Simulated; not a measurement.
# Zn4Th, a composed functional: a self-consistent calculation at fixed positions

Program: an electronic-structure code (development build), plane waves with its own PAW datasets. The cell matches entry 1527751 of the Crystallography Open Database, at 1.036 times its volume per atom.

## Input

Lengths are in Å, energies in eV and positions fractional. Keys for the starting density, mixing and convergence are left out.

```yaml
crystal:
  lattice:
    - [0.0, 4.309991, 0.0]
    - [4.309991, 0.0, 0.0]
    - [2.154995, 2.154995, -5.261022]
  atoms:
    - { symbol: Zn, position: [0.38, 0.38, 0.24] }
    - { symbol: Zn, position: [0.62, 0.62, 0.76] }
    - { symbol: Zn, position: [0.75, 0.25, 0.5] }
    - { symbol: Zn, position: [0.25, 0.75, 0.5] }
    - { symbol: Th, position: [0.0, 0.0, 0.0] }
kpoints:
  mp_grid: { grid: [5, 5, 4], shift: [0.0, 0.0, 0.0] }
magnetization:
  spin_polarized: false
scf:
  occupations: { method: fermi_dirac }
  lower_state_search: "off"
hamiltonian:
  pseudopotentials: { kind: paw }
  xc:
    exchange: { pbe: { weight: 1.0, kappa: 0.653, mu: 0.1233 } }
    correlation: pbesol
basis:
  ecutwfc: 420
```

## Result

- Free energy: -26174.2664 eV per cell, -5234.8533 eV per atom (its zero depends on the PAW datasets)
- Energy extrapolated to zero smearing: -26174.2094 eV per cell
- Valence electrons: 60
- k-points at the start of the run: 33
- Spin: not polarised

Electrons near each atom are the smooth valence density's integral over a sphere (radii in Å: Zn 1.40, Th 1.40). The spheres may overlap, only waves up to 11 Å⁻¹ are summed, and the values aren't ionic charges.

| Atom | Electrons |
|---|---|
| Zn 1 | 11.44 |
| Zn 2 | 11.44 |
| Zn 3 | 11.36 |
| Zn 4 | 11.36 |
| Th 5 | 8.39 |

Long-wave Fourier components of the smooth valence density, as its integral over the cell times exp(-iG·r), in electrons:

| h k l | d, Å | Re | Im |
|---|---|---|---|
| 0 0 1 | 5.261 | -11.7 | 0.00 |
| 0 1 0 | 3.988 | -8.13 | 0.00 |
| 0 1 1 | 3.988 | -8.13 | 0.00 |
| 1 0 0 | 3.988 | -8.13 | 0.00 |
| 1 0 1 | 3.988 | -8.13 | 0.00 |
| 1 1 1 | 3.048 | 3.73 | 0.00 |
| 1 -1 0 | 3.048 | 3.73 | 0.00 |
| 0 1 2 | 2.720 | 13.1 | 0.00 |
| 0 1 -1 | 2.720 | 13.1 | 0.00 |
| 1 0 -1 | 2.720 | 13.1 | 0.00 |
| 1 0 2 | 2.720 | 13.1 | 0.00 |
| 1 1 0 | 2.637 | 19.3 | 0.00 |
| 1 1 2 | 2.637 | 19.3 | 0.00 |
| 1 -1 1 | 2.637 | 19.3 | 0.00 |

This state isn't known to be the ground state.
